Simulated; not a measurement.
# Si2TbAu2, a composed functional: a self-consistent calculation at fixed positions

Program: an electronic-structure code (development build), plane waves with its own PAW datasets. The cell is a known structure type with other elements put in, at an estimated volume. It was generated, and needn't be a real material.

## Input

Lengths are in Å, energies in eV and positions fractional. Keys for the starting density, mixing and convergence are left out.

```yaml
crystal:
  lattice:
    - [0.0, 4.205645, 0.0]
    - [4.205645, 0.0, 0.0]
    - [2.102823, 2.102823, -5.060135]
  atoms:
    - { symbol: Si, position: [0.39, 0.39, 0.22] }
    - { symbol: Si, position: [0.61, 0.61, 0.78] }
    - { symbol: Tb, position: [0.0, 0.0, 0.0] }
    - { symbol: Au, position: [0.75, 0.25, 0.5] }
    - { symbol: Au, position: [0.25, 0.75, 0.5] }
kpoints:
  mp_grid: { grid: [5, 5, 4], shift: [0.0, 0.0, 0.0] }
magnetization:
  spin_polarized: false
scf:
  occupations: { method: fermi_dirac }
  lower_state_search: "off"
hamiltonian:
  pseudopotentials: { kind: paw }
  xc: { exchange: b88, correlation: pbe }
basis:
  ecutwfc: 420
```

## Result

- Free energy: -37629.8744 eV per cell, -7525.9749 eV per atom (its zero depends on the PAW datasets)
- Energy extrapolated to zero smearing: -37629.4540 eV per cell
- Valence electrons: 65
- k-points at the start of the run: 33
- Spin: not polarised

Electrons near each atom are the smooth valence density's integral over a sphere (radii in Å: Si 1.40, Tb 1.40, Au 1.40). The spheres may overlap, only waves up to 11 Å⁻¹ are summed, and the values aren't ionic charges.

| Atom | Electrons |
|---|---|
| Si 1 | 3.73 |
| Si 2 | 3.73 |
| Tb 3 | 16.87 |
| Au 4 | 18.09 |
| Au 5 | 18.09 |

Long-wave Fourier components of the smooth valence density, as its integral over the cell times exp(-iG·r), in electrons:

| h k l | d, Å | Re | Im |
|---|---|---|---|
| 0 0 1 | 5.060 | -15.1 | 0.00 |
| 0 1 1 | 3.884 | 10.9 | 0.00 |
| 1 0 1 | 3.884 | 10.9 | 0.00 |
| 0 1 0 | 3.884 | 10.9 | 0.00 |
| 1 0 0 | 3.884 | 10.9 | 0.00 |
| 1 1 1 | 2.974 | -9.61 | 0.00 |
| 1 -1 0 | 2.974 | -9.61 | 0.00 |
| 0 1 2 | 2.631 | 11.0 | 0.00 |
| 0 1 -1 | 2.631 | 11.0 | 0.00 |
| 1 0 2 | 2.631 | 11.0 | 0.00 |
| 1 0 -1 | 2.631 | 11.0 | 0.00 |
| 1 1 2 | 2.564 | 30.4 | 0.00 |
| 1 1 0 | 2.564 | 30.4 | 0.00 |
| 1 -1 1 | 2.564 | 30.4 | 0.00 |

This state isn't known to be the ground state.
